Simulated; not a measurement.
# Te4La2, BLYP: a self-consistent calculation at fixed positions

Program: an electronic-structure code (development build), plane waves with its own PAW datasets. The system is an isolated atom, molecule or cluster in a periodic box.

## Input

Lengths are in Å, energies in eV and positions fractional. Keys for the starting density, mixing and convergence are left out.

```yaml
crystal:
  lattice:
    - [15.621373, 0.0, 0.0]
    - [0.0, 15.621373, 0.0]
    - [0.0, 0.0, 15.621373]
  atoms:
    - { symbol: Te, position: [0.5, 0.5, 0.5] }
    - { symbol: La, position: [0.5, 0.438358054, 0.308417031] }
    - { symbol: La, position: [0.5, 0.438358054, 0.691582969] }
    - { symbol: Te, position: [0.356174065, 0.572655082, 0.257892771] }
    - { symbol: Te, position: [0.643825935, 0.304061026, 0.641058708] }
    - { symbol: Te, position: [0.643825935, 0.572655082, 0.257892771] }
kpoints:
  mp_grid: { grid: [1, 1, 1], shift: [0.0, 0.0, 0.0] }
magnetization:
  spin_polarized: false
scf:
  occupations: { method: fermi_dirac }
  lower_state_search: "off"
hamiltonian:
  pseudopotentials: { kind: paw }
  xc: blyp
basis:
  ecutwfc: 420
```

## Result

- Free energy: -40527.5809 eV per cell, -6754.5968 eV per atom (its zero depends on the PAW datasets)
- Energy extrapolated to zero smearing: -40527.3771 eV per cell
- Valence electrons: 86
- k-points at the start of the run: 1
- Spin: not polarised

Electrons near each atom are the smooth valence density's integral over a sphere (radii in Å: Te 1.40, La 1.40). The spheres may overlap, only waves up to 11 Å⁻¹ are summed, and the values aren't ionic charges.

| Atom | Electrons |
|---|---|
| Te 1 | 14.08 |
| La 2 | 8.14 |
| La 3 | 8.14 |
| Te 4 | 13.97 |
| Te 5 | 13.98 |
| Te 6 | 13.97 |

Long-wave Fourier components of the smooth valence density, as its integral over the cell times exp(-iG·r), in electrons:

| h k l | d, Å | Re | Im |
|---|---|---|---|
| 0 0 1 | 15.621 | -34.8 | -19.5 |
| 0 1 0 | 15.621 | -68.2 | -8.46 |
| 1 0 0 | 15.621 | -65.3 | 12.6 |
| 0 1 1 | 11.046 | 51.8 | 35.2 |
| 0 1 -1 | 11.046 | 1.48 | -12.8 |
| 1 0 1 | 11.046 | 20.0 | 4.05 |
| 1 0 -1 | 11.046 | 39.1 | -19.5 |
| 1 1 0 | 11.046 | 65.2 | 3.64 |
| 1 -1 0 | 11.046 | 42.0 | -11.9 |
| 1 1 1 | 9.019 | -43.4 | -10.9 |
| 1 1 -1 | 9.019 | -19.2 | 0.51 |
| 1 -1 1 | 9.019 | 1.36 | -13.1 |
| 1 -1 -1 | 9.019 | -35.5 | 33.6 |
| 0 0 2 | 7.811 | -30.3 | -11.8 |

This state isn't known to be the ground state.
